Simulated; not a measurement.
# F6SiBa, a composed functional: a self-consistent calculation at fixed positions

Program: an electronic-structure code (development build), plane waves with its own PAW datasets. The cell matches entry 1530106 of the Crystallography Open Database, at 1.034 times its volume per atom.

## Input

Lengths are in Å, energies in eV and positions fractional. Keys for the starting density, mixing and convergence are left out.

```yaml
crystal:
  lattice:
    - [3.634647, 2.098469, 2.364447]
    - [-3.634647, 2.098469, 2.364447]
    - [0.0, -4.196928, 2.364447]
  atoms:
    - { symbol: F, position: [0.2515, 0.9227, 0.2515] }
    - { symbol: F, position: [0.2515, 0.2515, 0.9227] }
    - { symbol: F, position: [0.9227, 0.2515, 0.2515] }
    - { symbol: F, position: [0.7485, 0.0773, 0.7485] }
    - { symbol: F, position: [0.0773, 0.7485, 0.7485] }
    - { symbol: F, position: [0.7485, 0.7485, 0.0773] }
    - { symbol: Si, position: [0.0, 0.0, 0.0] }
    - { symbol: Ba, position: [0.5, 0.5, 0.5] }
kpoints:
  mp_grid: { grid: [4, 4, 4], shift: [0.5, 0.5, 0.5] }
magnetization:
  spin_polarized: false
scf:
  occupations: { method: fermi_dirac }
  lower_state_search: "off"
hamiltonian:
  pseudopotentials: { kind: paw }
  xc:
    exchange: { pbe: { weight: 1.0, kappa: 0.783, mu: 0.2784 } }
    correlation: pbesol
basis:
  ecutwfc: 420
```

## Result

- Free energy: -11564.2661 eV per cell, -1445.5333 eV per atom (its zero depends on the PAW datasets)
- Energy extrapolated to zero smearing: -11564.2661 eV per cell
- Valence electrons: 56
- k-points at the start of the run: 10
- Spin: not polarised

Electrons near each atom are the smooth valence density's integral over a sphere (radii in Å: F 0.96, Si 1.40, Ba 1.40). The spheres may overlap, only waves up to 11 Å⁻¹ are summed, and the values aren't ionic charges.

| Atom | Electrons |
|---|---|
| F 1 | 6.80 |
| F 2 | 6.80 |
| F 3 | 6.80 |
| F 4 | 6.80 |
| F 5 | 6.80 |
| F 6 | 6.80 |
| Si 7 | 7.56 |
| Ba 8 | 7.28 |

Long-wave Fourier components of the smooth valence density, as its integral over the cell times exp(-iG·r), in electrons:

| h k l | d, Å | Re | Im |
|---|---|---|---|
| 0 0 1 | 4.708 | 7.08 | 0.00 |
| 0 1 0 | 4.708 | 7.08 | 0.00 |
| 1 0 0 | 4.708 | 7.08 | 0.00 |
| 0 1 -1 | 3.635 | 6.50 | 0.00 |
| 1 0 -1 | 3.635 | 6.50 | 0.00 |
| 1 -1 0 | 3.635 | 6.50 | 0.00 |
| 0 1 1 | 3.090 | 3.58 | 0.00 |
| 1 0 1 | 3.090 | 3.58 | 0.00 |
| 1 1 0 | 3.090 | 3.58 | 0.00 |
| 1 1 -1 | 2.877 | 7.09 | 0.00 |
| 1 -1 1 | 2.877 | 7.09 | 0.00 |
| 1 -1 -1 | 2.877 | 7.09 | 0.00 |
| 1 1 1 | 2.364 | -26.9 | 0.00 |
| 0 0 2 | 2.354 | -11.2 | 0.00 |

This state isn't known to be the ground state.
